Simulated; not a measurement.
# Sr2Se2O6NGeCa3, a composed functional: a self-consistent calculation at fixed positions

Program: an electronic-structure code (development build), plane waves with its own PAW datasets. The cell is a stack of two films. It was generated, and needn't be a real material.

## Input

Lengths are in Å, energies in eV and positions fractional. Keys for the starting density, mixing and convergence are left out.

```yaml
crystal:
  lattice:
    - [4.532246, 0.002095, 0.011032]
    - [-0.002327, -5.027981, 0.001853]
    - [0.027074, -0.004094, 11.14592]
  atoms:
    - { symbol: Sr, position: [0.305073, 0.248123, 0.115821] }
    - { symbol: Sr, position: [0.358362, 0.757859, 0.458943] }
    - { symbol: Se, position: [0.830309, 0.25534, 0.372387] }
    - { symbol: Se, position: [0.836669, 0.778405, 0.19819] }
    - { symbol: O, position: [0.468822, 0.25723, 0.344064] }
    - { symbol: O, position: [0.220392, 0.761168, 0.232736] }
    - { symbol: O, position: [0.857947, 0.500853, 0.473518] }
    - { symbol: O, position: [0.800675, 0.014639, 0.099408] }
    - { symbol: O, position: [0.810513, 0.52495, 0.099315] }
    - { symbol: O, position: [0.844925, 0.008814, 0.475679] }
    - { symbol: "N", position: [0.853555, 0.86725, 0.9091] }
    - { symbol: Ge, position: [0.347712, 0.370726, 0.688322] }
    - { symbol: Ca, position: [0.835284, 0.873497, 0.683425] }
    - { symbol: Ca, position: [0.84694, 0.381225, 0.894964] }
    - { symbol: Ca, position: [0.366212, 0.862608, 0.890845] }
kpoints:
  mp_grid: { grid: [4, 4, 2], shift: [0.5, 0.5, 0.5] }
magnetization:
  spin_polarized: false
scf:
  occupations: { method: fermi_dirac, width: 0.0161 }
  lower_state_search: "off"
hamiltonian:
  pseudopotentials: { kind: paw }
  xc: { exchange: b88, correlation: pbe }
basis:
  ecutwfc: 420
```

## Result

- Free energy: -31643.5742 eV per cell, -2109.5716 eV per atom (its zero depends on the PAW datasets)
- Energy extrapolated to zero smearing: -31643.5741 eV per cell
- Valence electrons: 137
- k-points at the start of the run: 16
- Spin: not polarised

Electrons near each atom are the smooth valence density's integral over a sphere (radii in Å: Sr 1.40, Se 1.40, O 0.95, N 1.02, Ge 1.40, Ca 1.40). The spheres may overlap, only waves up to 11 Å⁻¹ are summed, and the values aren't ionic charges.

| Atom | Electrons |
|---|---|
| Sr 1 | 8.05 |
| Sr 2 | 8.05 |
| Se 3 | 17.12 |
| Se 4 | 16.98 |
| O 5 | 5.79 |
| O 6 | 5.68 |
| O 7 | 5.79 |
| O 8 | 5.85 |
| O 9 | 5.81 |
| O 10 | 5.81 |
| N 11 | 4.71 |
| Ge 12 | 12.72 |
| Ca 13 | 8.46 |
| Ca 14 | 8.58 |
| Ca 15 | 8.71 |

Long-wave Fourier components of the smooth valence density, as its integral over the cell times exp(-iG·r), in electrons:

| h k l | d, Å | Re | Im |
|---|---|---|---|
| 0 0 1 | 11.146 | -2.64 | -18.0 |
| 0 0 2 | 5.573 | -6.37 | 4.14 |
| 0 1 0 | 5.028 | 2.03 | 0.64 |
| 0 1 1 | 4.585 | 5.75 | 6.38 |
| 0 1 -1 | 4.582 | 2.08 | 13.5 |
| 1 0 0 | 4.532 | 11.3 | 24.1 |
| 1 0 1 | 4.205 | 17.8 | -9.46 |
| 1 0 -1 | 4.191 | -12.4 | 10.1 |
| 0 1 2 | 3.735 | 12.4 | -2.23 |
| 0 1 -2 | 3.732 | -9.65 | -5.89 |
| 0 0 3 | 3.715 | -7.45 | -10.7 |
| 1 0 2 | 3.525 | -3.61 | 6.78 |
| 1 0 -2 | 3.508 | 8.99 | 7.54 |
| 1 -1 0 | 3.368 | 5.09 | -1.01 |

This state isn't known to be the ground state.
